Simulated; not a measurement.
# Cr2As2, PBE: a self-consistent calculation at fixed positions

Program: an electronic-structure code (development build), plane waves with its own PAW datasets. The cell is a known structure type with other elements put in, at an estimated volume. It was generated, and needn't be a real material.

## Input

Lengths are in Å, energies in eV and positions fractional. Keys for the starting density, mixing and convergence are left out.

```yaml
crystal:
  lattice:
    - [5.05882477, 2.52941238, 2.52941238]
    - [2.52941238, 5.05882477, 2.52941238]
    - [2.52941238, 2.52941238, 5.05882477]
  atoms:
    - { symbol: Cr, position: [0.0, 0.0, 0.0], spin: 3.0 }
    - { symbol: Cr, position: [0.5, 0.5, 0.5], spin: 3.0 }
    - { symbol: As, position: [0.25, 0.25, 0.25] }
    - { symbol: As, position: [0.75, 0.75, 0.75] }
kpoints:
  mp_grid: { grid: [6, 6, 6], shift: [0.5, 0.5, 0.5] }
magnetization:
  spin_polarized: true
scf:
  occupations: { method: fermi_dirac, width: 0.0578 }
hamiltonian:
  pseudopotentials: { kind: paw }
  xc: pbe
basis:
  ecutwfc: 420
```

## Result

- Free energy: -16467.7560 eV per cell, -4116.9390 eV per atom (its zero depends on the PAW datasets)
- Energy extrapolated to zero smearing: -16467.7451 eV per cell
- Valence electrons: 58
- k-points at the start of the run: 28
- Spin: collinear
- Total spin moment of the cell: about 5.8 μB

Electrons near each atom are the smooth valence density's integral over a sphere (radii in Å: Cr 1.40, As 1.40). The spheres may overlap, only waves up to 11 Å⁻¹ are summed, and the values aren't ionic charges. The spin moments are the program's own, from other spheres that don't overlap.

| Atom | Electrons | Spin moment, μB |
|---|---|---|
| Cr 1 | 13.38 | 2.78 |
| Cr 2 | 13.38 | 2.78 |
| As 3 | 14.35 | -0.13 |
| As 4 | 14.35 | -0.13 |

Long-wave Fourier components of the smooth valence density, as the integral over the cell of the density times exp(-iG·r), in electrons:

| h k l | d, Å | Re | Im |
|---|---|---|---|
| 0 1 1 | 2.921 | -1.35 | 0.00 |
| 1 0 1 | 2.921 | -1.35 | 0.00 |
| 1 1 0 | 2.921 | -1.35 | 0.00 |
| 2 2 2 | 2.921 | -1.35 | 0.00 |
| 1 2 1 | 2.529 | 34.3 | 0.00 |
| 1 1 2 | 2.529 | 34.3 | 0.00 |
| 2 1 1 | 2.529 | 34.3 | 0.00 |
| 0 1 -1 | 1.789 | 24.3 | 0.00 |
| 1 -1 0 | 1.789 | 24.3 | 0.00 |
| 1 0 -1 | 1.789 | 24.3 | 0.00 |
| 2 3 3 | 1.789 | 24.3 | 0.00 |
| 3 3 2 | 1.789 | 24.3 | 0.00 |
| 3 2 3 | 1.789 | 24.3 | 0.00 |
| 0 2 0 | 1.525 | -1.04 | 0.00 |

This state isn't known to be the ground state.
